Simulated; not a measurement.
# Na6P2Se8, revPBE: a self-consistent calculation at fixed positions

Program: an electronic-structure code (development build), plane waves with its own PAW datasets. The cell is a slab in vacuum. It was generated, and needn't be a real material.

## Input

Lengths are in Å, energies in eV and positions fractional. Keys for the starting density, mixing and convergence are left out.

```yaml
crystal:
  lattice:
    - [7.512307, 0.0, 0.0]
    - [-0.001326, 7.396508, 0.0]
    - [0.0, 0.0, 23.34282963]
  atoms:
    - { symbol: Na, position: [0.418227, 0.004076, 0.42043449] }
    - { symbol: Na, position: [0.557756, 0.518156, 0.57828937] }
    - { symbol: Na, position: [0.06226, 0.507456, 0.57352668] }
    - { symbol: Na, position: [0.937679, 0.999064, 0.42038697] }
    - { symbol: Na, position: [0.997373, 0.007272, 0.58208558] }
    - { symbol: Na, position: [0.504982, 0.501867, 0.41969794] }
    - { symbol: P, position: [0.5072, 0.002259, 0.57991884] }
    - { symbol: P, position: [0.00677, 0.49945, 0.41956535] }
    - { symbol: Se, position: [0.157311, 0.320034, 0.36493692] }
    - { symbol: Se, position: [0.829163, 0.337508, 0.48116689] }
    - { symbol: Se, position: [0.16985, 0.684362, 0.47296822] }
    - { symbol: Se, position: [0.836245, 0.659962, 0.36413752] }
    - { symbol: Se, position: [0.332948, 0.820942, 0.62782247] }
    - { symbol: Se, position: [0.664889, 0.833621, 0.51953287] }
    - { symbol: Se, position: [0.343551, 0.191013, 0.52827879] }
    - { symbol: Se, position: [0.675453, 0.150615, 0.63586248] }
kpoints:
  mp_grid: { grid: [3, 3, 1], shift: [0.0, 0.0, 0.0] }
magnetization:
  spin_polarized: false
scf:
  occupations: { method: methfessel_paxton, width: 0.103 }
  lower_state_search: "off"
hamiltonian:
  pseudopotentials: { kind: paw }
  xc: revpbe
efield:
  axis: 3
  dipole_correction: true
  amplitude: 0.19
basis:
  ecutwfc: 420
```

## Result

- Free energy: -54244.1388 eV per cell, -3390.2587 eV per atom (its zero depends on the PAW datasets)
- Energy extrapolated to zero smearing: -54244.1388 eV per cell
- Valence electrons: 192
- k-points at the start of the run: 5
- Spin: not polarised

Electrons near each atom are the smooth valence density's integral over a sphere (radii in Å: Na 1.40, P 1.39, Se 1.40). The spheres may overlap, only waves up to 11 Å⁻¹ are summed, and the values aren't ionic charges.

| Atom | Electrons |
|---|---|
| Na 1 | 8.14 |
| Na 2 | 8.21 |
| Na 3 | 8.17 |
| Na 4 | 8.20 |
| Na 5 | 8.19 |
| Na 6 | 8.18 |
| P 7 | 5.20 |
| P 8 | 5.09 |
| Se 9 | 15.13 |
| Se 10 | 15.04 |
| Se 11 | 15.11 |
| Se 12 | 15.12 |
| Se 13 | 15.11 |
| Se 14 | 15.11 |
| Se 15 | 15.11 |
| Se 16 | 15.16 |

Long-wave Fourier components of the smooth valence density, as its integral over the cell times exp(-iG·r), in electrons:

| h k l | d, Å | Re | Im |
|---|---|---|---|
| 0 0 1 | 23.343 | -161 | -0.67 |
| 0 0 2 | 11.671 | 86.2 | -0.05 |
| 0 0 3 | 7.781 | -10.4 | 1.99 |
| 1 0 0 | 7.512 | 0.55 | 0.47 |
| 0 1 0 | 7.396 | -0.05 | 1.24 |
| 1 0 1 | 7.151 | -0.70 | -23.4 |
| 1 0 -1 | 7.151 | 1.23 | 23.5 |
| 0 1 1 | 7.051 | 0.36 | 21.1 |
| 0 1 -1 | 7.051 | 0.27 | -24.0 |
| 1 0 2 | 6.317 | -1.08 | 30.7 |
| 1 0 -2 | 6.317 | -2.79 | -32.4 |
| 0 1 2 | 6.248 | -1.21 | -28.1 |
| 0 1 -2 | 6.248 | -0.98 | 31.3 |
| 0 0 4 | 5.836 | -30.1 | -3.58 |

This state isn't known to be the ground state.
